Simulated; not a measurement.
# Ru2N2, PBE: a self-consistent calculation at fixed positions

Program: an electronic-structure code (development build), plane waves with its own PAW datasets. The cell is a known structure type with other elements put in, at an estimated volume. It was generated, and needn't be a real material.

## Input

Lengths are in Å, energies in eV and positions fractional. Keys for the starting density, mixing and convergence are left out.

```yaml
crystal:
  lattice:
    - [4.26546119, 2.13273059, 2.13273059]
    - [2.13273059, 4.26546119, 2.13273059]
    - [2.13273059, 2.13273059, 4.26546119]
  atoms:
    - { symbol: Ru, position: [0.0, 0.0, 0.0], spin: 1.35 }
    - { symbol: Ru, position: [0.5, 0.5, 0.5], spin: -2.0 }
    - { symbol: "N", position: [0.25, 0.25, 0.25] }
    - { symbol: "N", position: [0.75, 0.75, 0.75] }
kpoints:
  mp_grid: { grid: [7, 7, 7], shift: [0.5, 0.5, 0.5] }
magnetization:
  spin_polarized: true
scf:
  occupations: { method: fermi_dirac }
hamiltonian:
  pseudopotentials: { kind: paw }
  xc: pbe
basis:
  ecutwfc: 420
```

## Result

- Free energy: -12521.7491 eV per cell, -3130.4373 eV per atom (its zero depends on the PAW datasets)
- Valence electrons: 42
- Spin: collinear
- Total spin moment of the cell: about -1.1 μB

Electrons near each atom are the smooth valence density's integral over a sphere (radii in Å: Ru 1.40, N 1.02). The spheres may overlap, only waves up to 11 Å⁻¹ are summed, and the values aren't ionic charges. The spin moments are the program's own, from other spheres that don't overlap.

| Atom | Electrons | Spin moment, μB |
|---|---|---|
| Ru 1 | 15.53 | -0.39 |
| Ru 2 | 15.53 | -0.39 |
| N 3 | 4.99 | -0.08 |
| N 4 | 4.99 | -0.08 |

Long-wave Fourier components of the smooth valence density, as its integral over the cell times exp(-iG·r), in electrons:

| h k l | d, Å | Re | Im |
|---|---|---|---|
| 0 1 1 | 2.463 | 10.2 | 0.00 |
| 1 0 1 | 2.463 | 10.2 | 0.00 |
| 1 1 0 | 2.463 | 10.2 | 0.00 |
| 2 2 2 | 2.463 | 10.1 | 0.00 |
| 1 1 2 | 2.133 | 17.4 | 0.00 |
| 1 2 1 | 2.133 | 17.4 | 0.00 |
| 2 1 1 | 2.133 | 17.4 | 0.00 |
| 0 1 -1 | 1.508 | 8.46 | 0.00 |
| 1 0 -1 | 1.508 | 8.46 | 0.00 |
| 1 -1 0 | 1.508 | 8.46 | 0.00 |
| 3 3 2 | 1.508 | 8.46 | 0.00 |
| 2 3 3 | 1.508 | 8.46 | 0.00 |
| 3 2 3 | 1.508 | 8.46 | 0.00 |
| 0 0 2 | 1.286 | 2.52 | 0.00 |

This state isn't known to be the ground state.
